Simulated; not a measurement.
# EuGeS4Li2, BLYP: a self-consistent calculation at fixed positions

Program: an electronic-structure code (development build), plane waves with its own PAW datasets. The cell is a slab in vacuum. It was generated, and needn't be a real material.

## Input

Lengths are in Å, energies in eV and positions fractional. Keys for the starting density, mixing and convergence are left out.

```yaml
crystal:
  lattice:
    - [5.885233, 0.0, 0.0]
    - [-2.415066, -5.38088, 0.0]
    - [0.0, 0.0, 21.16626021]
  atoms:
    - { symbol: Eu, position: [0.032247, 0.975096, 0.40158252] }
    - { symbol: Ge, position: [0.747345, 0.263524, 0.51874034] }
    - { symbol: S, position: [0.367118, 0.245467, 0.50863314] }
    - { symbol: S, position: [0.723025, 0.886875, 0.5261897] }
    - { symbol: S, position: [0.928739, 0.477068, 0.59841749] }
    - { symbol: S, position: [0.947429, 0.449879, 0.43497673] }
    - { symbol: Li, position: [0.084173, 0.906505, 0.57607783] }
    - { symbol: Li, position: [0.383736, 0.615565, 0.46104191] }
kpoints:
  mp_grid: { grid: [4, 4, 1], shift: [0.0, 0.5, 0.0] }
magnetization:
  spin_polarized: false
scf:
  occupations: { method: fermi_dirac }
  lower_state_search: "off"
hamiltonian:
  pseudopotentials: { kind: paw }
  xc: blyp
efield:
  axis: 3
  dipole_correction: true
  amplitude: -0.036
basis:
  ecutwfc: 420
```

## Result

- Free energy: -17129.2432 eV per cell, -2141.1554 eV per atom (its zero depends on the PAW datasets)
- Energy extrapolated to zero smearing: -17129.0209 eV per cell
- Valence electrons: 61
- k-points at the start of the run: 8
- Spin: not polarised

Electrons near each atom are the smooth valence density's integral over a sphere (radii in Å: Eu 1.40, Ge 1.40, S 1.32, Li 1.40). The spheres may overlap, only waves up to 11 Å⁻¹ are summed, and the values aren't ionic charges.

| Atom | Electrons |
|---|---|
| Eu 1 | 14.69 |
| Ge 2 | 13.65 |
| S 3 | 5.41 |
| S 4 | 5.41 |
| S 5 | 5.38 |
| S 6 | 5.44 |
| Li 7 | 2.78 |
| Li 8 | 2.81 |

Long-wave Fourier components of the smooth valence density, as its integral over the cell times exp(-iG·r), in electrons:

| h k l | d, Å | Re | Im |
|---|---|---|---|
| 0 0 1 | 21.166 | -54.9 | -4.90 |
| 0 0 2 | 10.583 | 39.2 | 7.15 |
| 0 0 3 | 7.055 | -20.4 | -5.58 |
| 0 1 0 | 5.381 | 6.83 | -10.9 |
| 1 0 0 | 5.369 | 18.2 | 11.4 |
| 0 0 4 | 5.292 | 5.01 | 0.74 |
| 0 1 1 | 5.215 | -3.52 | 4.20 |
| 0 1 -1 | 5.215 | -7.36 | 17.9 |
| 1 0 1 | 5.204 | -18.2 | -17.2 |
| 1 0 -1 | 5.204 | -10.3 | -5.27 |
| 1 -1 0 | 4.946 | -1.46 | -6.22 |
| 1 -1 1 | 4.816 | 1.76 | -3.16 |
| 1 -1 -1 | 4.816 | 3.37 | 13.1 |
| 0 1 2 | 4.796 | -1.49 | -1.30 |

This state isn't known to be the ground state.
